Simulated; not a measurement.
# F5BaPb, a composed functional: a self-consistent calculation at fixed positions

Program: an electronic-structure code (development build), plane waves with its own PAW datasets. The cell is a crystal's, with a point defect. It was generated, and needn't be a real material.

## Input

Lengths are in Å, energies in eV and positions fractional. Keys for the starting density, mixing and convergence are left out.

```yaml
crystal:
  lattice:
    - [4.963398, 0.012371, -0.030193]
    - [-0.577982, 4.886337, -0.02713]
    - [-0.621628, -0.691647, 4.860346]
  atoms:
    - { symbol: F, position: [0.851173, 0.271956, 0.253611] }
    - { symbol: F, position: [0.292942, 0.853028, 0.291383] }
    - { symbol: F, position: [0.758103, 0.756398, 0.140941] }
    - { symbol: F, position: [0.73629, 0.10834, 0.746379] }
    - { symbol: F, position: [0.120446, 0.703683, 0.727343] }
    - { symbol: Ba, position: [0.512558, 0.500414, 0.503049] }
    - { symbol: Pb, position: [0.010085, 0.015388, 0.01458] }
kpoints:
  mp_grid: { grid: [4, 4, 4], shift: [0.5, 0.0, 0.5] }
magnetization:
  spin_polarized: false
scf:
  occupations: { method: methfessel_paxton, width: 0.0568 }
  lower_state_search: "off"
hamiltonian:
  pseudopotentials: { kind: paw }
  xc: { exchange: slater, correlation: vwn5 }
basis:
  ecutwfc: 420
```

## Result

- Free energy: -21355.2891 eV per cell, -3050.7556 eV per atom (its zero depends on the PAW datasets)
- Energy extrapolated to zero smearing: -21355.2888 eV per cell
- Valence electrons: 59
- k-points at the start of the run: 32
- Spin: not polarised

Electrons near each atom are the smooth valence density's integral over a sphere (radii in Å: F 0.96, Ba 1.40, Pb 1.40). The spheres may overlap, only waves up to 11 Å⁻¹ are summed, and the values aren't ionic charges.

| Atom | Electrons |
|---|---|
| F 1 | 6.76 |
| F 2 | 6.69 |
| F 3 | 6.77 |
| F 4 | 6.75 |
| F 5 | 6.67 |
| Ba 6 | 7.35 |
| Pb 7 | 12.81 |

Long-wave Fourier components of the smooth valence density, as its integral over the cell times exp(-iG·r), in electrons:

| h k l | d, Å | Re | Im |
|---|---|---|---|
| 1 0 0 | 4.875 | 10.8 | 7.19 |
| 0 0 1 | 4.852 | 5.38 | -5.72 |
| 0 1 0 | 4.835 | 10.6 | 6.38 |
| 1 0 -1 | 3.728 | 11.6 | 3.95 |
| 0 1 -1 | 3.708 | 11.6 | 1.88 |
| 1 -1 0 | 3.690 | -0.83 | 1.79 |
| 1 1 0 | 3.223 | 19.3 | 0.10 |
| 1 0 1 | 3.208 | 13.5 | 5.11 |
| 0 1 1 | 3.198 | 12.4 | 0.34 |
| 1 1 -1 | 2.967 | 16.0 | -2.37 |
| 1 -1 -1 | 2.938 | 10.1 | 4.76 |
| 1 -1 1 | 2.936 | 8.96 | -2.37 |
| 1 1 1 | 2.470 | -15.8 | 1.58 |
| 2 0 0 | 2.438 | -6.77 | 0.76 |

This state isn't known to be the ground state.
